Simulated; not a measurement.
# NC2H7, a composed functional: a self-consistent calculation at fixed positions

Program: an electronic-structure code (development build), plane waves with its own PAW datasets. The system is an isolated atom, molecule or cluster in a periodic box.

## Input

Lengths are in Å, energies in eV and positions fractional. Keys for the starting density, mixing and convergence are left out.

```yaml
crystal:
  lattice:
    - [12.889871, 0.0, 0.0]
    - [0.0, 13.918682, 0.0]
    - [0.0, 0.0, 13.539867]
  atoms:
    - { symbol: "N", position: [0.575087921, 0.567404621, 0.520368376] }
    - { symbol: C, position: [0.475002045, 0.513002063, 0.530628501] }
    - { symbol: C, position: [0.471357529, 0.428802304, 0.459467822] }
    - { symbol: H, position: [0.589121941, 0.599151311, 0.582133369] }
    - { symbol: H, position: [0.554775295, 0.619492347, 0.466830201] }
    - { symbol: H, position: [0.475684182, 0.483647394, 0.608846587] }
    - { symbol: H, position: [0.410878059, 0.561984831, 0.52175879] }
    - { symbol: H, position: [0.547022726, 0.395936863, 0.457064176] }
    - { symbol: H, position: [0.414779227, 0.380507653, 0.483075246] }
    - { symbol: H, position: [0.450751491, 0.458808266, 0.391153413] }
kpoints:
  mp_grid: { grid: [1, 1, 1], shift: [0.0, 0.0, 0.0] }
magnetization:
  spin_polarized: false
scf:
  occupations: { method: fermi_dirac }
  lower_state_search: "off"
hamiltonian:
  pseudopotentials: { kind: paw }
  xc: { exchange: r2scan, correlation: pbe }
basis:
  ecutwfc: 500
```

## Result

- Free energy: -1002.0870 eV per cell, -100.2087 eV per atom (its zero depends on the PAW datasets)
- Energy extrapolated to zero smearing: -1002.0870 eV per cell
- Valence electrons: 20
- k-points at the start of the run: 1
- Spin: not polarised

Electrons near each atom are the smooth valence density's integral over a sphere (radii in Å: N 1.02, C 1.06, H 0.66). The spheres may overlap, only waves up to 11 Å⁻¹ are summed, and the values aren't ionic charges.

| Atom | Electrons |
|---|---|
| N 1 | 5.47 |
| C 2 | 4.66 |
| C 3 | 4.79 |
| H 4 | 1.08 |
| H 5 | 0.91 |
| H 6 | 0.85 |
| H 7 | 0.92 |
| H 8 | 0.90 |
| H 9 | 0.95 |
| H 10 | 0.94 |

Long-wave Fourier components of the smooth valence density, as its integral over the cell times exp(-iG·r), in electrons:

| h k l | d, Å | Re | Im |
|---|---|---|---|
| 0 1 0 | 13.919 | -17.8 | 0.58 |
| 0 0 1 | 13.540 | -18.7 | 0.41 |
| 1 0 0 | 12.890 | -18.2 | 0.68 |
| 0 1 1 | 9.705 | 15.3 | -1.13 |
| 0 1 -1 | 9.705 | 17.8 | -0.14 |
| 1 1 0 | 9.457 | 14.5 | -0.82 |
| 1 -1 0 | 9.457 | 17.9 | -0.18 |
| 1 0 1 | 9.336 | 16.5 | -1.04 |
| 1 0 -1 | 9.336 | 17.5 | -0.41 |
| 1 1 1 | 7.753 | -12.0 | 1.30 |
| 1 1 -1 | 7.753 | -15.0 | 0.59 |
| 1 -1 1 | 7.753 | -17.4 | 0.63 |
| 1 -1 -1 | 7.753 | -16.0 | -0.29 |
| 0 2 0 | 6.959 | 12.1 | -1.14 |

This state isn't known to be the ground state.
